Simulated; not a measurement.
# S4As4Ni4, PBE: a self-consistent calculation at fixed positions

Program: an electronic-structure code (development build), plane waves with its own PAW datasets. The cell is strained, with displaced atoms. It was generated, and needn't be a real material.

## Input

Lengths are in Å, energies in eV and positions fractional. Keys for the starting density, mixing and convergence are left out.

```yaml
crystal:
  lattice:
    - [5.821255, -0.198398, 0.022799]
    - [-0.198398, 5.535233, 0.0267]
    - [0.022799, 0.0267, 5.690804]
  atoms:
    - { symbol: S, position: [0.621623, 0.650129, 0.658757] }
    - { symbol: S, position: [0.847582, 0.371564, 0.125383] }
    - { symbol: S, position: [0.13688, 0.85432, 0.347492] }
    - { symbol: S, position: [0.351508, 0.170223, 0.847988] }
    - { symbol: As, position: [0.403364, 0.402364, 0.393521] }
    - { symbol: As, position: [0.095675, 0.598275, 0.911967] }
    - { symbol: As, position: [0.886863, 0.109343, 0.58657] }
    - { symbol: As, position: [0.600703, 0.916215, 0.076577] }
    - { symbol: Ni, position: [0.99431, 0.007993, 0.026737] }
    - { symbol: Ni, position: [0.51329, 0.993599, 0.493724] }
    - { symbol: Ni, position: [0.489605, 0.494991, 0.98972] }
    - { symbol: Ni, position: [0.992609, 0.471891, 0.492626] }
kpoints:
  mp_grid: { grid: [3, 3, 3], shift: [0.5, 0.5, 0.0] }
magnetization:
  spin_polarized: false
scf:
  occupations: { method: fermi_dirac }
  lower_state_search: "off"
hamiltonian:
  pseudopotentials: { kind: paw }
  xc: pbe
basis:
  ecutwfc: 420
```

## Result

- Free energy: -46393.4134 eV per cell, -3866.1178 eV per atom (its zero depends on the PAW datasets)
- Energy extrapolated to zero smearing: -46393.3186 eV per cell
- Valence electrons: 156
- k-points at the start of the run: 14
- Spin: not polarised

Electrons near each atom are the smooth valence density's integral over a sphere (radii in Å: S 1.32, As 1.40, Ni 1.38). The spheres may overlap, only waves up to 11 Å⁻¹ are summed, and the values aren't ionic charges.

| Atom | Electrons |
|---|---|
| S 1 | 5.50 |
| S 2 | 5.55 |
| S 3 | 5.41 |
| S 4 | 5.49 |
| As 5 | 14.05 |
| As 6 | 14.15 |
| As 7 | 14.22 |
| As 8 | 14.05 |
| Ni 9 | 17.99 |
| Ni 10 | 17.94 |
| Ni 11 | 18.29 |
| Ni 12 | 18.00 |

Long-wave Fourier components of the smooth valence density, as the integral over the cell of the density times exp(-iG·r), in electrons:

| h k l | d, Å | Re | Im |
|---|---|---|---|
| 1 0 0 | 5.810 | -0.94 | 2.82 |
| 0 0 1 | 5.691 | 1.79 | -3.02 |
| 0 1 0 | 5.525 | -0.56 | -5.22 |
| 1 -1 0 | 4.151 | -1.68 | 20.9 |
| 1 0 1 | 4.083 | -1.18 | 6.21 |
| 1 0 -1 | 4.048 | 0.93 | -11.4 |
| 0 1 1 | 3.984 | -1.43 | 13.4 |
| 0 1 -1 | 3.945 | 0.02 | 19.2 |
| 1 1 0 | 3.871 | 0.59 | 15.3 |
| 1 -1 -1 | 3.356 | 32.7 | 0.47 |
| 1 -1 1 | 3.352 | 29.7 | -6.23 |
| 1 1 1 | 3.220 | 30.2 | 5.25 |
| 1 1 -1 | 3.182 | 27.5 | 4.25 |
| 2 0 0 | 2.905 | 62.7 | 1.91 |

This state isn't known to be the ground state. Spin polarisation was switched off, and a magnetic state may lie much lower.
